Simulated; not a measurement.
# Fe4Cr4P4, PBE: a self-consistent calculation at fixed positions

Program: an electronic-structure code (development build), plane waves with its own PAW datasets. The cell is disordered. It was generated, and needn't be a real material.

## Input

Lengths are in Å, energies in eV and positions fractional. Keys for the starting density, mixing and convergence are left out.

```yaml
crystal:
  lattice:
    - [4.245964, -0.383744, 0.825954]
    - [-0.004188, 5.781779, -0.250958]
    - [0.54025, 0.155486, 6.447447]
  atoms:
    - { symbol: Fe, position: [0.795751, 0.148953, 0.611987] }
    - { symbol: Fe, position: [0.602895, 0.52072, 0.745827] }
    - { symbol: Fe, position: [0.705094, 0.574977, 0.19085] }
    - { symbol: Fe, position: [0.2278, 0.464545, 0.522973] }
    - { symbol: Cr, position: [0.586893, 0.880662, 0.964633] }
    - { symbol: Cr, position: [0.459771, 0.876114, 0.443303] }
    - { symbol: Cr, position: [0.964631, 0.059801, 0.192914] }
    - { symbol: Cr, position: [0.212337, 0.068536, 0.793008] }
    - { symbol: P, position: [0.927602, 0.767788, 0.495851] }
    - { symbol: P, position: [0.77414, 0.273513, 0.954332] }
    - { symbol: P, position: [0.28506, 0.401504, 0.073949] }
    - { symbol: P, position: [0.094237, 0.632876, 0.872073] }
kpoints:
  mp_grid: { grid: [4, 3, 3], shift: [0.5, 0.5, 0.5] }
magnetization:
  spin_polarized: false
scf:
  occupations: { method: fermi_dirac }
  lower_state_search: "off"
hamiltonian:
  pseudopotentials: { kind: paw }
  xc: pbe
basis:
  ecutwfc: 420
```

## Result

- Free energy: -34452.0170 eV per cell, -2871.0014 eV per atom (its zero depends on the PAW datasets)
- Energy extrapolated to zero smearing: -34451.7184 eV per cell
- Valence electrons: 140
- k-points at the start of the run: 18
- Spin: not polarised

Electrons near each atom are the smooth valence density's integral over a sphere (radii in Å: Fe 1.40, Cr 1.40, P 1.39). The spheres may overlap, only waves up to 11 Å⁻¹ are summed, and the values aren't ionic charges.

| Atom | Electrons |
|---|---|
| Fe 1 | 16.10 |
| Fe 2 | 16.47 |
| Fe 3 | 16.14 |
| Fe 4 | 15.83 |
| Cr 5 | 13.59 |
| Cr 6 | 13.77 |
| Cr 7 | 13.59 |
| Cr 8 | 13.73 |
| P 9 | 5.09 |
| P 10 | 5.53 |
| P 11 | 5.18 |
| P 12 | 5.17 |

Long-wave Fourier components of the smooth valence density, as its integral over the cell times exp(-iG·r), in electrons:

| h k l | d, Å | Re | Im |
|---|---|---|---|
| 0 0 1 | 6.233 | -6.47 | 13.4 |
| 0 1 0 | 5.760 | 2.24 | 1.64 |
| 0 1 1 | 4.245 | 17.2 | 4.54 |
| 0 1 -1 | 4.215 | -6.00 | 5.16 |
| 1 0 0 | 4.163 | -10.8 | 14.7 |
| 1 0 1 | 3.992 | 5.64 | 3.41 |
| 1 -1 0 | 3.539 | 14.5 | 19.0 |
| 1 -1 1 | 3.424 | 17.6 | -19.3 |
| 1 1 0 | 3.231 | 6.64 | -21.3 |
| 1 1 1 | 3.155 | -7.24 | -7.98 |
| 0 0 2 | 3.117 | -2.17 | -12.9 |
| 1 0 -1 | 3.099 | -7.47 | 18.5 |
| 1 0 2 | 2.896 | 11.6 | -26.8 |
| 0 2 0 | 2.880 | 34.9 | -12.1 |

This state isn't known to be the ground state.
